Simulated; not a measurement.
# Zn8Ca4Sb8, a composed functional: a self-consistent calculation at fixed positions

Program: an electronic-structure code (development build), plane waves with its own PAW datasets. The cell is strained, with displaced atoms. It was generated, and needn't be a real material.

## Input

Lengths are in Å, energies in eV and positions fractional. Keys for the starting density, mixing and convergence are left out.

```yaml
crystal:
  lattice:
    - [8.847683, 0.091863, 0.200275]
    - [-4.344286, 7.631371, -0.192323]
    - [0.168301, -0.089453, 7.66281]
  atoms:
    - { symbol: Zn, position: [0.13282, 0.299118, 0.637218] }
    - { symbol: Zn, position: [0.199338, 0.893626, 0.657201] }
    - { symbol: Zn, position: [0.659394, 0.270284, 0.601855] }
    - { symbol: Zn, position: [0.691003, 0.849753, 0.603784] }
    - { symbol: Zn, position: [0.369573, 0.16382, 0.36819] }
    - { symbol: Zn, position: [0.357586, 0.654763, 0.389887] }
    - { symbol: Zn, position: [0.843067, 0.200409, 0.388685] }
    - { symbol: Zn, position: [0.885986, 0.693312, 0.358428] }
    - { symbol: Ca, position: [0.02223, 0.997837, 0.977452] }
    - { symbol: Ca, position: [0.972055, 0.487141, 0.005641] }
    - { symbol: Ca, position: [0.491649, 0.014735, 0.988513] }
    - { symbol: Ca, position: [0.552325, 0.534803, 0.986449] }
    - { symbol: Sb, position: [0.197433, 0.369876, 0.23477] }
    - { symbol: Sb, position: [0.157224, 0.852392, 0.262818] }
    - { symbol: Sb, position: [0.65041, 0.317362, 0.264176] }
    - { symbol: Sb, position: [0.65286, 0.839897, 0.281791] }
    - { symbol: Sb, position: [0.356595, 0.179335, 0.763295] }
    - { symbol: Sb, position: [0.349106, 0.643163, 0.757645] }
    - { symbol: Sb, position: [0.873816, 0.201268, 0.75741] }
    - { symbol: Sb, position: [0.821465, 0.679403, 0.728678] }
kpoints:
  mp_grid: { grid: [3, 3, 3], shift: [0.0, 0.5, 0.5] }
magnetization:
  spin_polarized: false
scf:
  occupations: { method: gaussian, width: 0.0491 }
  lower_state_search: "off"
hamiltonian:
  pseudopotentials: { kind: paw }
  xc: { exchange: { rpbe: 0.28, rpw86: 0.72 }, correlation: pbesol }
basis:
  ecutwfc: 420
```

## Result

- Free energy: -86384.9387 eV per cell, -4319.2469 eV per atom (its zero depends on the PAW datasets)
- Energy extrapolated to zero smearing: -86384.9387 eV per cell
- Valence electrons: 256
- k-points at the start of the run: 14
- Spin: not polarised

Electrons near each atom are the smooth valence density's integral over a sphere (radii in Å: Zn 1.40, Ca 1.40, Sb 1.40). The spheres may overlap, only waves up to 11 Å⁻¹ are summed, and the values aren't ionic charges.

| Atom | Electrons |
|---|---|
| Zn 1 | 11.43 |
| Zn 2 | 11.24 |
| Zn 3 | 11.30 |
| Zn 4 | 11.31 |
| Zn 5 | 11.40 |
| Zn 6 | 11.34 |
| Zn 7 | 11.21 |
| Zn 8 | 11.38 |
| Ca 9 | 8.45 |
| Ca 10 | 8.44 |
| Ca 11 | 8.44 |
| Ca 12 | 8.50 |
| Sb 13 | 13.22 |
| Sb 14 | 13.44 |
| Sb 15 | 13.42 |
| Sb 16 | 13.32 |
| Sb 17 | 13.41 |
| Sb 18 | 13.18 |
| Sb 19 | 13.50 |
| Sb 20 | 13.30 |

Long-wave Fourier components of the smooth valence density, as its integral over the cell times exp(-iG·r), in electrons:

| h k l | d, Å | Re | Im |
|---|---|---|---|
| 1 0 0 | 7.732 | -3.63 | 1.50 |
| 0 1 0 | 7.674 | 5.85 | -7.86 |
| 0 0 1 | 7.655 | -31.2 | 2.58 |
| 1 -1 0 | 7.590 | 0.75 | -2.41 |
| 1 -1 1 | 5.532 | -2.53 | 1.27 |
| 1 0 1 | 5.515 | 3.36 | -2.96 |
| 0 1 -1 | 5.487 | -12.0 | -4.32 |
| 1 0 -1 | 5.368 | 1.50 | -11.2 |
| 0 1 1 | 5.355 | -1.56 | 5.33 |
| 1 -1 -1 | 5.258 | 8.35 | -11.0 |
| 1 1 0 | 4.470 | -1.42 | -1.93 |
| 2 -1 0 | 4.420 | -0.62 | -4.18 |
| 1 -2 0 | 4.387 | -0.64 | -36.6 |
| 2 -1 1 | 3.904 | -12.6 | 2.66 |

This state isn't known to be the ground state.
